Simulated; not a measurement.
# N4Be4Ca2, a composed functional: a self-consistent calculation at fixed positions

Program: an electronic-structure code (development build), plane waves with its own PAW datasets. The cell is a slab in vacuum. It was generated, and needn't be a real material.

## Input

Lengths are in Å, energies in eV and positions fractional. Keys for the starting density, mixing and convergence are left out.

```yaml
crystal:
  lattice:
    - [5.255476, 0.0, 0.0]
    - [-2.270206, 4.741804, 0.0]
    - [0.0, 0.0, 20.03127291]
  atoms:
    - { symbol: "N", position: [0.579857, 0.053332, 0.56697391] }
    - { symbol: "N", position: [0.092536, 0.646344, 0.53900009] }
    - { symbol: "N", position: [0.655927, 0.644502, 0.42744173] }
    - { symbol: "N", position: [0.260901, 0.059798, 0.46051808] }
    - { symbol: Be, position: [0.963439, 0.739621, 0.47224976] }
    - { symbol: Be, position: [0.359272, 0.37745, 0.42433649] }
    - { symbol: Be, position: [0.279606, 0.908452, 0.52349989] }
    - { symbol: Be, position: [0.91453, 0.323411, 0.57566351] }
    - { symbol: Ca, position: [0.781967, 0.201912, 0.45116953] }
    - { symbol: Ca, position: [0.493342, 0.510944, 0.55373359] }
kpoints:
  mp_grid: { grid: [4, 4, 1], shift: [0.5, 0.5, 0.0] }
magnetization:
  spin_polarized: false
scf:
  occupations: { method: fermi_dirac }
  lower_state_search: "off"
hamiltonian:
  pseudopotentials: { kind: paw }
  xc: { exchange: r2scan, correlation: pbesol }
efield:
  axis: 3
  dipole_correction: true
basis:
  ecutwfc: 500
```

## Result

- Free energy: -5573.3800 eV per cell, -557.3380 eV per atom (its zero depends on the PAW datasets)
- Energy extrapolated to zero smearing: -5573.3799 eV per cell
- Valence electrons: 48
- k-points at the start of the run: 8
- Spin: not polarised

Electrons near each atom are the smooth valence density's integral over a sphere (radii in Å: N 1.02, Be 1.31, Ca 1.40). The spheres may overlap, only waves up to 11 Å⁻¹ are summed, and the values aren't ionic charges.

| Atom | Electrons |
|---|---|
| N 1 | 4.84 |
| N 2 | 5.21 |
| N 3 | 4.88 |
| N 4 | 5.06 |
| Be 5 | 3.35 |
| Be 6 | 2.90 |
| Be 7 | 5.32 |
| Be 8 | 2.48 |
| Ca 9 | 8.49 |
| Ca 10 | 8.45 |

Long-wave Fourier components of the smooth valence density, as its integral over the cell times exp(-iG·r), in electrons:

| h k l | d, Å | Re | Im |
|---|---|---|---|
| 0 0 1 | 20.031 | -44.6 | 0.05 |
| 0 0 2 | 10.016 | 35.3 | -0.10 |
| 0 0 3 | 6.677 | -22.4 | 0.17 |
| 0 0 4 | 5.008 | 9.07 | -0.25 |
| 0 1 0 | 4.742 | -2.35 | -2.28 |
| 1 0 0 | 4.740 | -8.18 | 5.06 |
| 0 1 1 | 4.614 | 1.02 | 0.76 |
| 0 1 -1 | 4.614 | 3.17 | 3.58 |
| 1 0 1 | 4.613 | 9.39 | -6.20 |
| 1 0 -1 | 4.613 | 5.11 | -2.42 |
| 1 -1 0 | 4.447 | -2.44 | -2.43 |
| 1 -1 1 | 4.342 | 1.84 | 0.43 |
| 1 -1 -1 | 4.342 | 3.16 | 4.46 |
| 0 1 2 | 4.286 | 0.93 | 1.14 |

This state isn't known to be the ground state.
